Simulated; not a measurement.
# KTbS2, a composed functional: a self-consistent calculation at fixed positions

Program: an electronic-structure code (development build), plane waves with its own PAW datasets. The cell is a known structure type with other elements put in, then strained and with its atoms displaced. It was generated, and needn't be a real material.

## Input

Lengths are in Å, energies in eV and positions fractional. Keys for the starting density, mixing and convergence are left out.

```yaml
crystal:
  lattice:
    - [4.186773, -0.005789, -0.005166]
    - [-2.098399, 3.633763, 0.00688]
    - [-2.104118, 1.221886, 7.345575]
  atoms:
    - { symbol: K, position: [0.983226, 0.997129, 0.999699] }
    - { symbol: Tb, position: [0.481946, 0.450385, 0.502857] }
    - { symbol: S, position: [0.235739, 0.672791, 0.746137] }
    - { symbol: S, position: [0.746892, 0.240389, 0.317032] }
kpoints:
  mp_grid: { grid: [5, 5, 3], shift: [0.0, 0.5, 0.5] }
magnetization:
  spin_polarized: false
scf:
  occupations: { method: fermi_dirac }
  lower_state_search: standard
hamiltonian:
  pseudopotentials: { kind: paw }
  xc: { exchange: r2scan, correlation: pbe }
basis:
  ecutwfc: 500
```

## Result

- Free energy: -13312.5719 eV per cell, -3328.1430 eV per atom (its zero depends on the PAW datasets)
- Energy extrapolated to zero smearing: -13312.5684 eV per cell
- Valence electrons: 40
- k-points at the start of the run: 38
- Spin: not polarised

Electrons near each atom are the smooth valence density's integral over a sphere (radii in Å: K 1.40, Tb 1.40, S 1.32). The spheres may overlap, only waves up to 11 Å⁻¹ are summed, and the values aren't ionic charges.

| Atom | Electrons |
|---|---|
| K 1 | 7.87 |
| Tb 2 | 16.60 |
| S 3 | 5.33 |
| S 4 | 5.43 |

Long-wave Fourier components of the smooth valence density, as its integral over the cell times exp(-iG·r), in electrons:

| h k l | d, Å | Re | Im |
|---|---|---|---|
| 0 0 1 | 7.341 | -11.4 | 0.86 |
| 0 0 2 | 3.671 | 13.0 | 2.08 |
| 1 -1 -1 | 3.585 | -4.09 | 2.76 |
| 0 1 0 | 3.581 | -7.93 | -4.27 |
| 1 0 0 | 3.574 | -6.79 | -0.83 |
| 0 1 1 | 3.451 | 11.7 | 3.35 |
| 1 -1 0 | 3.445 | 11.6 | -0.58 |
| 1 0 -1 | 3.442 | 11.8 | 0.59 |
| 1 -1 -2 | 3.036 | 20.9 | -0.62 |
| 0 1 -1 | 3.028 | 21.0 | 6.36 |
| 1 0 1 | 3.025 | 21.9 | 0.88 |
| 0 1 2 | 2.805 | -2.89 | -3.27 |
| 1 0 -2 | 2.799 | -4.37 | -0.30 |
| 1 -1 1 | 2.797 | -5.70 | 2.66 |

This state isn't known to be the ground state.
